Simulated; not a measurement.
# AlCs2Cl6Na, PBE: a self-consistent calculation at fixed positions

Program: an electronic-structure code (development build), plane waves with its own PAW datasets. The cell is a known structure type with other elements put in, then strained and with its atoms displaced. It was generated, and needn't be a real material.

## Input

Lengths are in Å, energies in eV and positions fractional. Keys for the starting density, mixing and convergence are left out.

```yaml
crystal:
  lattice:
    - [-0.038005, 5.418562, 5.295861]
    - [5.360479, -0.001035, 5.258891]
    - [5.266325, 5.287438, 0.093119]
  atoms:
    - { symbol: Al, position: [0.483143, 0.496679, 0.492559] }
    - { symbol: Cs, position: [0.260003, 0.260316, 0.21982] }
    - { symbol: Cs, position: [0.753677, 0.7543, 0.746978] }
    - { symbol: Cl, position: [0.763327, 0.253225, 0.256266] }
    - { symbol: Cl, position: [0.279989, 0.725264, 0.226996] }
    - { symbol: Cl, position: [0.303836, 0.740811, 0.725412] }
    - { symbol: Cl, position: [0.715358, 0.225975, 0.754797] }
    - { symbol: Cl, position: [0.269751, 0.260967, 0.718646] }
    - { symbol: Cl, position: [0.757647, 0.731157, 0.280487] }
    - { symbol: Na, position: [0.043239, 0.97623, 0.000489] }
kpoints:
  mp_grid: { grid: [3, 3, 3], shift: [0.5, 0.5, 0.5] }
magnetization:
  spin_polarized: false
scf:
  occupations: { method: fermi_dirac }
  lower_state_search: "off"
hamiltonian:
  pseudopotentials: { kind: paw }
  xc: pbe
basis:
  ecutwfc: 420
```

## Result

- Free energy: -19859.4018 eV per cell, -1985.9402 eV per atom (its zero depends on the PAW datasets)
- Energy extrapolated to zero smearing: -19859.4018 eV per cell
- Valence electrons: 72
- k-points at the start of the run: 14
- Spin: not polarised

Electrons near each atom are the smooth valence density's integral over a sphere (radii in Å: Al 1.40, Cs 1.40, Cl 1.28, Na 1.40). The spheres may overlap, only waves up to 11 Å⁻¹ are summed, and the values aren't ionic charges.

| Atom | Electrons |
|---|---|
| Al 1 | 1.67 |
| Cs 2 | 6.68 |
| Cs 3 | 6.68 |
| Cl 4 | 6.19 |
| Cl 5 | 6.22 |
| Cl 6 | 6.20 |
| Cl 7 | 6.19 |
| Cl 8 | 6.24 |
| Cl 9 | 6.18 |
| Na 10 | 8.30 |

Long-wave Fourier components of the smooth valence density, as its integral over the cell times exp(-iG·r), in electrons:

| h k l | d, Å | Re | Im |
|---|---|---|---|
| 1 0 0 | 6.203 | 1.30 | -1.83 |
| 1 1 1 | 6.147 | 4.92 | -1.51 |
| 0 1 0 | 6.146 | 4.29 | 1.11 |
| 0 0 1 | 6.003 | 4.96 | -0.01 |
| 1 0 1 | 5.351 | 8.11 | -6.19 |
| 0 1 1 | 5.331 | 8.32 | 2.37 |
| 1 1 0 | 5.229 | 8.06 | 0.73 |
| 1 -1 0 | 3.825 | 7.40 | -0.56 |
| 2 1 1 | 3.787 | 7.03 | -6.64 |
| 1 2 1 | 3.754 | 6.68 | 4.83 |
| 1 1 2 | 3.730 | 7.20 | -2.09 |
| 1 0 -1 | 3.713 | 7.33 | -0.30 |
| 0 1 -1 | 3.695 | 7.44 | -1.55 |
| 2 0 1 | 3.260 | 7.31 | -3.19 |

This state isn't known to be the ground state.
